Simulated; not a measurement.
# NdMn2Si2, r2SCAN: a self-consistent calculation at fixed positions

Program: an electronic-structure code (development build), plane waves with its own PAW datasets. The cell is disordered. It was generated, and needn't be a real material.

## Input

Lengths are in Å, energies in eV and positions fractional. Keys for the starting density, mixing and convergence are left out.

```yaml
crystal:
  lattice:
    - [4.821475, 0.224217, 0.11661]
    - [-0.011688, 3.954349, -0.090821]
    - [-0.397522, -0.185513, 4.78788]
  atoms:
    - { symbol: Nd, position: [0.825287, 0.174587, 0.901697] }
    - { symbol: Mn, position: [0.391794, 0.69187, 0.746789] }
    - { symbol: Mn, position: [0.201585, 0.18693, 0.453464] }
    - { symbol: Si, position: [0.636809, 0.923079, 0.378025] }
    - { symbol: Si, position: [0.032439, 0.680813, 0.250763] }
kpoints:
  mp_grid: { grid: [4, 5, 4], shift: [0.0, 0.5, 0.0] }
magnetization:
  spin_polarized: false
scf:
  occupations: { method: gaussian, width: 0.0546 }
  lower_state_search: standard
hamiltonian:
  pseudopotentials: { kind: paw }
  xc: r2scan
basis:
  ecutwfc: 500
```

## Result

- Free energy: -16424.9767 eV per cell, -3284.9953 eV per atom (its zero depends on the PAW datasets)
- Energy extrapolated to zero smearing: -16424.9652 eV per cell
- Valence electrons: 52
- k-points at the start of the run: 42
- Spin: not polarised

Electrons near each atom are the smooth valence density's integral over a sphere (radii in Å: Nd 1.40, Mn 1.40, Si 1.40). The spheres may overlap, only waves up to 11 Å⁻¹ are summed, and the values aren't ionic charges.

| Atom | Electrons |
|---|---|
| Nd 1 | 11.73 |
| Mn 2 | 14.35 |
| Mn 3 | 14.80 |
| Si 4 | 3.61 |
| Si 5 | 3.77 |

Long-wave Fourier components of the smooth valence density, as its integral over the cell times exp(-iG·r), in electrons:

| h k l | d, Å | Re | Im |
|---|---|---|---|
| 1 0 0 | 4.816 | -0.68 | -10.0 |
| 0 0 1 | 4.791 | -6.20 | 10.7 |
| 0 1 0 | 3.945 | 5.28 | -5.00 |
| 1 0 -1 | 3.499 | 0.18 | 24.0 |
| 1 0 1 | 3.302 | 1.02 | 6.41 |
| 0 1 -1 | 3.137 | 5.80 | 7.22 |
| 1 1 0 | 3.112 | 6.34 | -10.6 |
| 1 -1 0 | 2.994 | 2.54 | 14.3 |
| 0 1 1 | 2.961 | -9.86 | 0.58 |
| 1 1 -1 | 2.716 | 7.95 | -8.51 |
| 1 -1 1 | 2.549 | -22.7 | -3.24 |
| 1 -1 -1 | 2.529 | 0.48 | 10.4 |
| 1 1 1 | 2.515 | 14.5 | 19.0 |
| 2 0 0 | 2.408 | -7.81 | 6.74 |

This state isn't known to be the ground state.
